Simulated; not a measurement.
# YbC2H6, r2SCAN: a self-consistent calculation at fixed positions

Program: an electronic-structure code (development build), plane waves with its own PAW datasets. The system is an isolated atom, molecule or cluster in a periodic box.

## Input

Lengths are in Å, energies in eV and positions fractional. Keys for the starting density, mixing and convergence are left out.

```yaml
crystal:
  lattice:
    - [11.433108, 0.0, 0.0]
    - [0.0, 11.540409, 0.0]
    - [0.0, 0.0, 15.006678]
  atoms:
    - { symbol: Yb, position: [0.502096051, 0.481017067, 0.498926242], spin: 1 }
    - { symbol: C, position: [0.460316219, 0.432766286, 0.326211152] }
    - { symbol: H, position: [0.529630287, 0.373692902, 0.300442048] }
    - { symbol: H, position: [0.377200044, 0.387803303, 0.320857865] }
    - { symbol: H, position: [0.45933594, 0.511281187, 0.287376659] }
    - { symbol: C, position: [0.543837272, 0.532699361, 0.672301865] }
    - { symbol: H, position: [0.622799956, 0.49118095, 0.694102422] }
    - { symbol: H, position: [0.555746335, 0.626307098, 0.678124205] }
    - { symbol: H, position: [0.47118604, 0.503610214, 0.712623341] }
kpoints:
  mp_grid: { grid: [1, 1, 1], shift: [0.0, 0.0, 0.0] }
magnetization:
  spin_polarized: true
scf:
  occupations: { method: gaussian, width: 0.1935 }
hamiltonian:
  pseudopotentials: { kind: paw }
  xc: r2scan
basis:
  ecutwfc: 500
```

## Result

- Free energy: -14403.2452 eV per cell, -1600.3606 eV per atom (its zero depends on the PAW datasets)
- Energy extrapolated to zero smearing: -14403.2363 eV per cell
- Valence electrons: 38
- k-points at the start of the run: 1
- Spin: collinear, with every site's spin moment under 0.01 μB

Electrons near each atom are the smooth valence density's integral over a sphere (radii in Å: Yb 1.40, C 1.06, H 0.66). The spheres may overlap, only waves up to 11 Å⁻¹ are summed, and the values aren't ionic charges.

| Atom | Electrons |
|---|---|
| Yb 1 | 21.94 |
| C 2 | 4.32 |
| H 3 | 0.84 |
| H 4 | 0.88 |
| H 5 | 0.89 |
| C 6 | 4.35 |
| H 7 | 0.89 |
| H 8 | 0.87 |
| H 9 | 0.88 |

Long-wave Fourier components of the smooth valence density, as its integral over the cell times exp(-iG·r), in electrons:

| h k l | d, Å | Re | Im |
|---|---|---|---|
| 0 0 1 | 15.007 | -28.8 | -0.19 |
| 0 1 0 | 11.540 | -35.4 | -4.15 |
| 1 0 0 | 11.433 | -35.9 | 0.50 |
| 0 1 1 | 9.148 | 23.3 | 2.93 |
| 0 1 -1 | 9.148 | 31.3 | 3.49 |
| 1 0 1 | 9.094 | 24.3 | -0.16 |
| 1 0 -1 | 9.094 | 30.9 | -0.63 |
| 1 1 0 | 8.122 | 32.5 | 3.30 |
| 1 -1 0 | 8.122 | 34.7 | -4.42 |
| 0 0 2 | 7.503 | 13.0 | 0.19 |
| 1 1 1 | 7.143 | -19.3 | -2.22 |
| 1 1 -1 | 7.143 | -32.3 | -3.05 |
| 1 -1 1 | 7.143 | -27.4 | 3.40 |
| 1 -1 -1 | 7.143 | -26.1 | 3.55 |

This state isn't known to be the ground state.
